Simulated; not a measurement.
# Bi2EuAsS4, a composed functional: a self-consistent calculation at fixed positions

Program: an electronic-structure code (development build), plane waves with its own PAW datasets. The cell is a crystal's, with a point defect. It was generated, and needn't be a real material.

## Input

Lengths are in Å, energies in eV and positions fractional. Keys for the starting density, mixing and convergence are left out.

```yaml
crystal:
  lattice:
    - [4.239032, -0.052732, -0.112338]
    - [-0.052732, 4.140895, 0.032593]
    - [-0.273753, 0.079425, 10.429544]
  atoms:
    - { symbol: Bi, position: [0.54937, 0.454546, 0.744051] }
    - { symbol: Bi, position: [0.484075, 0.549349, 0.268642] }
    - { symbol: Eu, position: [0.978855, 0.031205, 0.988312] }
    - { symbol: As, position: [0.9968, 0.045711, 0.498459] }
    - { symbol: S, position: [0.499048, 0.02049, 0.855024] }
    - { symbol: S, position: [0.974065, 0.505221, 0.843067] }
    - { symbol: S, position: [0.481111, 0.990028, 0.138182] }
    - { symbol: S, position: [0.005903, 0.522336, 0.147577] }
kpoints:
  mp_grid: { grid: [4, 4, 2], shift: [0.5, 0.5, 0.5] }
magnetization:
  spin_polarized: false
scf:
  occupations: { method: fermi_dirac }
  lower_state_search: "off"
hamiltonian:
  pseudopotentials: { kind: paw }
  xc:
    exchange: { pbe: { weight: 1.0, kappa: 0.579, mu: 0.178 } }
    correlation: { pbe: { weight: 1.0, beta: 0.0682 } }
basis:
  ecutwfc: 420
```

## Result

- Free energy: -41730.9615 eV per cell, -5216.3702 eV per atom (its zero depends on the PAW datasets)
- Energy extrapolated to zero smearing: -41730.5856 eV per cell
- Valence electrons: 86
- k-points at the start of the run: 16
- Spin: not polarised

Electrons near each atom are the smooth valence density's integral over a sphere (radii in Å: Bi 1.40, Eu 1.40, As 1.40, S 1.32). The spheres may overlap, only waves up to 11 Å⁻¹ are summed, and the values aren't ionic charges.

| Atom | Electrons |
|---|---|
| Bi 1 | 13.53 |
| Bi 2 | 13.07 |
| Eu 3 | 15.28 |
| As 4 | 13.51 |
| S 5 | 5.96 |
| S 6 | 6.08 |
| S 7 | 5.70 |
| S 8 | 5.65 |

Long-wave Fourier components of the smooth valence density, as its integral over the cell times exp(-iG·r), in electrons:

| h k l | d, Å | Re | Im |
|---|---|---|---|
| 0 0 1 | 10.418 | 12.9 | 1.46 |
| 0 0 2 | 5.209 | -1.61 | 3.80 |
| 1 0 0 | 4.234 | 3.97 | 4.04 |
| 0 1 0 | 4.140 | 3.76 | -5.12 |
| 1 0 -1 | 3.996 | 6.43 | 0.25 |
| 0 1 1 | 3.866 | 9.05 | 1.48 |
| 1 0 1 | 3.852 | -3.71 | 2.36 |
| 0 1 -1 | 3.828 | -4.35 | 0.44 |
| 0 0 3 | 3.473 | -8.29 | 0.64 |
| 1 0 -2 | 3.373 | 38.0 | -0.53 |
| 0 1 2 | 3.264 | 37.5 | -4.75 |
| 0 1 -2 | 3.218 | 36.0 | -5.57 |
| 1 0 2 | 3.204 | 34.9 | -0.01 |
| 1 -1 0 | 2.997 | 21.7 | 3.57 |

This state isn't known to be the ground state.
